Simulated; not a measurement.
# Se8Hg2Ge2Ag4, a composed functional: a self-consistent calculation at fixed positions

Program: an electronic-structure code (development build), plane waves with its own PAW datasets. The cell is a known structure type with other elements put in, then strained and with its atoms displaced. It was generated, and needn't be a real material.

## Input

Lengths are in Å, energies in eV and positions fractional. Keys for the starting density, mixing and convergence are left out.

```yaml
crystal:
  lattice:
    - [8.331399, -0.217245, 0.056583]
    - [-0.188463, 7.361446, -0.078366]
    - [0.046746, -0.07463, 6.824002]
  atoms:
    - { symbol: Se, position: [0.989129, 0.666996, 0.140713] }
    - { symbol: Se, position: [0.473265, 0.387259, 0.662881] }
    - { symbol: Hg, position: [0.98151, 0.65043, 0.566759] }
    - { symbol: Hg, position: [0.505909, 0.364581, 0.033093] }
    - { symbol: Se, position: [0.229121, 0.217123, 0.135346] }
    - { symbol: Se, position: [0.287052, 0.777965, 0.631724] }
    - { symbol: Se, position: [0.744135, 0.175501, 0.100077] }
    - { symbol: Se, position: [0.721934, 0.833437, 0.584642] }
    - { symbol: Ge, position: [0.964622, 0.348027, 0.04415] }
    - { symbol: Ge, position: [0.508681, 0.648349, 0.559447] }
    - { symbol: Ag, position: [0.221256, 0.17938, 0.505237] }
    - { symbol: Ag, position: [0.262794, 0.806354, 0.987304] }
    - { symbol: Ag, position: [0.768355, 0.159436, 0.478928] }
    - { symbol: Ag, position: [0.725301, 0.838952, 0.991843] }
    - { symbol: Se, position: [0.9984, 0.338507, 0.651245] }
    - { symbol: Se, position: [0.481839, 0.691317, 0.165708] }
kpoints:
  mp_grid: { grid: [2, 3, 3], shift: [0.0, 0.5, 0.0] }
magnetization:
  spin_polarized: false
scf:
  occupations: { method: fermi_dirac }
  lower_state_search: "off"
hamiltonian:
  pseudopotentials: { kind: paw }
  xc: { exchange: r2scan, correlation: pbe }
basis:
  ecutwfc: 500
```

## Result

- Free energy: -110492.2529 eV per cell, -6905.7658 eV per atom (its zero depends on the PAW datasets)
- Energy extrapolated to zero smearing: -110492.2423 eV per cell
- Valence electrons: 272
- k-points at the start of the run: 10
- Spin: not polarised

Electrons near each atom are the smooth valence density's integral over a sphere (radii in Å: Se 1.40, Hg 1.40, Ge 1.40, Ag 1.40). The spheres may overlap, only waves up to 11 Å⁻¹ are summed, and the values aren't ionic charges.

| Atom | Electrons |
|---|---|
| Se 1 | 15.03 |
| Se 2 | 15.41 |
| Hg 3 | 18.62 |
| Hg 4 | 18.70 |
| Se 5 | 15.06 |
| Se 6 | 15.34 |
| Se 7 | 15.30 |
| Se 8 | 15.30 |
| Ge 9 | 12.94 |
| Ge 10 | 13.67 |
| Ag 11 | 18.06 |
| Ag 12 | 18.15 |
| Ag 13 | 18.06 |
| Ag 14 | 18.05 |
| Se 15 | 15.26 |
| Se 16 | 15.20 |

Long-wave Fourier components of the smooth valence density, as its integral over the cell times exp(-iG·r), in electrons:

| h k l | d, Å | Re | Im |
|---|---|---|---|
| 1 0 0 | 8.323 | -3.84 | 3.55 |
| 0 1 0 | 7.353 | -17.6 | 5.87 |
| 0 0 1 | 6.822 | 1.20 | 4.32 |
| 1 -1 0 | 5.657 | 0.80 | 22.3 |
| 1 1 0 | 5.375 | 2.58 | 0.07 |
| 1 0 1 | 5.310 | -7.06 | -0.51 |
| 1 0 -1 | 5.243 | -17.1 | 2.60 |
| 0 1 -1 | 5.054 | 12.0 | 9.98 |
| 0 1 1 | 4.949 | -14.2 | -6.32 |
| 1 -1 1 | 4.409 | -9.34 | -8.77 |
| 1 -1 -1 | 4.302 | -8.15 | -7.14 |
| 1 1 -1 | 4.237 | 9.68 | 3.12 |
| 1 1 1 | 4.207 | 10.7 | 7.70 |
| 2 0 0 | 4.161 | -5.86 | 8.08 |

This state isn't known to be the ground state.
